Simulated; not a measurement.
# Zr4Cu2, BLYP: a self-consistent calculation at fixed positions

Program: an electronic-structure code (development build), plane waves with its own PAW datasets. The cell is a slab in vacuum. It was generated, and needn't be a real material.

## Input

Lengths are in Å, energies in eV and positions fractional. Keys for the starting density, mixing and convergence are left out.

```yaml
crystal:
  lattice:
    - [3.648266, 0.0, 0.0]
    - [-1.909185, 7.190733, 0.0]
    - [0.0, 0.0, 15.344492]
  atoms:
    - { symbol: Zr, position: [0.94985, 0.877291, 0.110464] }
    - { symbol: Zr, position: [0.625165, 0.21193, 0.241866] }
    - { symbol: Zr, position: [0.337529, 0.63314, 0.276386] }
    - { symbol: Zr, position: [0.225803, 0.437662, 0.078604] }
    - { symbol: Cu, position: [0.966084, 0.926973, 0.324003] }
    - { symbol: Cu, position: [0.590464, 0.160424, 0.029718] }
kpoints:
  mp_grid: { grid: [5, 3, 1], shift: [0.5, 0.5, 0.0] }
magnetization:
  spin_polarized: false
scf:
  occupations: { method: fermi_dirac }
  lower_state_search: "off"
hamiltonian:
  pseudopotentials: { kind: paw }
  xc: blyp
basis:
  ecutwfc: 420
```

## Result

- Free energy: -30049.5360 eV per cell, -5008.2560 eV per atom (its zero depends on the PAW datasets)
- Energy extrapolated to zero smearing: -30049.3391 eV per cell
- Valence electrons: 86
- k-points at the start of the run: 8
- Spin: not polarised

Electrons near each atom are the smooth valence density's integral over a sphere (radii in Å: Zr 1.40, Cu 1.40). The spheres may overlap, only waves up to 11 Å⁻¹ are summed, and the values aren't ionic charges.

| Atom | Electrons |
|---|---|
| Zr 1 | 9.73 |
| Zr 2 | 9.75 |
| Zr 3 | 9.76 |
| Zr 4 | 9.78 |
| Cu 5 | 18.27 |
| Cu 6 | 18.31 |

Long-wave Fourier components of the smooth valence density, as its integral over the cell times exp(-iG·r), in electrons:

| h k l | d, Å | Re | Im |
|---|---|---|---|
| 0 0 1 | 15.345 | 27.8 | -56.2 |
| 0 0 2 | 7.672 | -6.77 | -8.97 |
| 0 1 0 | 7.191 | 19.2 | -6.41 |
| 0 1 1 | 6.511 | 5.28 | -30.1 |
| 0 1 -1 | 6.511 | -3.77 | -6.12 |
| 0 1 2 | 5.247 | -11.6 | -9.00 |
| 0 1 -2 | 5.247 | 10.8 | -24.1 |
| 0 0 3 | 5.115 | 30.3 | -6.03 |
| 0 1 3 | 4.168 | 11.2 | -6.13 |
| 0 1 -3 | 4.168 | 20.1 | -1.03 |
| 0 0 4 | 3.836 | 10.4 | -38.6 |
| 0 2 0 | 3.595 | 0.90 | 0.14 |
| 1 -1 0 | 3.546 | 1.00 | -3.73 |
| 1 0 0 | 3.526 | 1.23 | 6.05 |

This state isn't known to be the ground state.
